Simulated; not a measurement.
# Sm2P4Cu2, PBE +U: a self-consistent calculation at fixed positions

Program: an electronic-structure code (development build), plane waves with its own PAW datasets. The cell matches entry 1536027 of the Crystallography Open Database, at 0.980 times its volume per atom.

## Input

Lengths are in Å, energies in eV and positions fractional. Keys for the starting density, mixing and convergence are left out.

```yaml
crystal:
  lattice:
    - [-1.90682309, 1.90682309, 9.65133615]
    - [1.90682309, -1.90682309, 9.65133615]
    - [1.90682309, 1.90682309, -9.65133615]
  atoms:
    - { symbol: Sm, position: [0.117, 0.117, 0.0], spin: 5.0 }
    - { symbol: Sm, position: [0.883, 0.883, 0.0], spin: -5.0 }
    - { symbol: P, position: [0.342, 0.342, 0.0], spin: 0.0 }
    - { symbol: P, position: [0.658, 0.658, 0.0], spin: 0.0 }
    - { symbol: Cu, position: [0.75, 0.25, 0.5], spin: 1.0 }
    - { symbol: Cu, position: [0.25, 0.75, 0.5], spin: -1.0 }
    - { symbol: P, position: [0.5, 0.0, 0.5], spin: 0.0 }
    - { symbol: P, position: [0.0, 0.5, 0.5], spin: 0.0 }
kpoints:
  mp_grid: { grid: [5, 5, 7], shift: [0.5, 0.5, 0.5] }
magnetization:
  spin_polarized: true
scf:
  occupations: { method: fermi_dirac }
hamiltonian:
  pseudopotentials: { kind: paw }
  xc: pbe
  hubbard:
    projectors: all-electron-ortho-atomic
    sites:
      - { species: Cu, l: d, u: 2.65, j: 0.56 }
      - { species: Sm, l: f, u: 3.48, j: 0.61 }
basis:
  ecutwfc: 420
```

## Result

- Free energy: -32765.7724 eV per cell, -4095.7216 eV per atom (its zero depends on the PAW datasets)
- Energy extrapolated to zero smearing: -32765.7157 eV per cell
- Valence electrons: 90
- k-points at the start of the run: 88
- Spin: collinear
- Total spin moment of the cell: about 0.0 μB

Electrons near each atom are the smooth valence density's integral over a sphere (radii in Å: Sm 1.40, P 1.39, Cu 1.40). The spheres may overlap, only waves up to 11 Å⁻¹ are summed, and the values aren't ionic charges. The spin moments are the program's own, from other spheres that don't overlap.

| Atom | Electrons | Spin moment, μB |
|---|---|---|
| Sm 1 | 13.83 | 5.12 |
| Sm 2 | 13.83 | -5.12 |
| P 3 | 4.66 | 0.05 |
| P 4 | 4.66 | -0.05 |
| Cu 5 | 18.57 | 0.00 |
| Cu 6 | 18.57 | 0.00 |
| P 7 | 4.41 | 0.00 |
| P 8 | 4.41 | 0.00 |

Long-wave Fourier components of the smooth valence density, as its integral over the cell times exp(-iG·r), in electrons:

| h k l | d, Å | Re | Im |
|---|---|---|---|
| 1 1 -1 | 9.651 | -28.5 | 0.00 |
| 2 2 -2 | 4.826 | 12.1 | 0.00 |
| 0 1 0 | 3.741 | 12.5 | 0.00 |
| 0 1 -1 | 3.741 | 12.5 | 0.00 |
| 1 0 0 | 3.741 | 12.5 | 0.00 |
| 1 0 -1 | 3.741 | 12.5 | 0.00 |
| 1 2 -2 | 3.281 | -6.85 | 0.00 |
| 1 2 -1 | 3.281 | -6.85 | 0.00 |
| 2 1 -2 | 3.281 | -6.85 | 0.00 |
| 2 1 -1 | 3.281 | -6.85 | 0.00 |
| 3 3 -3 | 3.217 | -27.7 | 0.00 |
| 2 3 -3 | 2.713 | -14.0 | 0.00 |
| 2 3 -2 | 2.713 | -14.0 | 0.00 |
| 3 2 -3 | 2.713 | -14.0 | 0.00 |

This state isn't known to be the ground state. An open f shell has many self-consistent states, and a run often ends in a higher one.
